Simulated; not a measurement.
# I, a composed functional: a self-consistent calculation at fixed positions

Program: an electronic-structure code (development build), plane waves with its own PAW datasets. The system is an isolated atom, molecule or cluster in a periodic box.

## Input

Lengths are in Å, energies in eV and positions fractional. Keys for the starting density, mixing and convergence are left out.

```yaml
crystal:
  lattice:
    - [10.259113, 0.0, 0.0]
    - [0.0, 11.131784, 0.0]
    - [0.0, 0.0, 8.431457]
  atoms:
    - { symbol: I, position: [0.883968, 0.487371, 0.604785] }
kpoints:
  mp_grid: { grid: [1, 1, 1], shift: [0.0, 0.0, 0.0] }
magnetization:
  spin_polarized: false
scf:
  occupations: { method: fermi_dirac, width: 0.0131 }
  lower_state_search: "off"
hamiltonian:
  pseudopotentials: { kind: paw }
  xc: { exchange: b88, correlation: pbe }
basis:
  ecutwfc: 420
```

## Result

- Free energy: -7533.5211 eV per cell, -7533.5211 eV per atom (its zero depends on the PAW datasets)
- Energy extrapolated to zero smearing: -7533.5034 eV per cell
- Valence electrons: 17
- k-points at the start of the run: 1
- Spin: not polarised

Electrons near each atom are the smooth valence density's integral over a sphere (radii in Å: I 1.40). The spheres may overlap, only waves up to 11 Å⁻¹ are summed, and the values aren't ionic charges.

| Atom | Electrons |
|---|---|
| I 1 | 14.89 |

Long-wave Fourier components of the smooth valence density, as its integral over the cell times exp(-iG·r), in electrons:

| h k l | d, Å | Re | Im |
|---|---|---|---|
| 0 1 0 | 11.132 | -16.2 | -1.29 |
| 1 0 0 | 10.259 | 12.0 | 10.7 |
| 0 0 1 | 8.431 | -12.4 | 9.61 |
| 1 1 0 | 7.544 | -10.6 | -11.1 |
| 1 -1 0 | 7.544 | -12.3 | -9.32 |
| 0 1 1 | 6.721 | 12.6 | -8.23 |
| 0 1 -1 | 6.721 | 11.1 | 10.1 |
| 1 0 1 | 6.514 | -14.9 | -1.05 |
| 1 0 -1 | 6.514 | -2.72 | -14.7 |
| 1 1 1 | 5.622 | 14.2 | 2.14 |
| 1 1 -1 | 5.622 | 1.49 | 14.2 |
| 1 -1 1 | 5.622 | 14.3 | -0.12 |
| 1 -1 -1 | 5.622 | 3.72 | 13.8 |
| 0 2 0 | 5.566 | 14.1 | 2.25 |

This state isn't known to be the ground state.
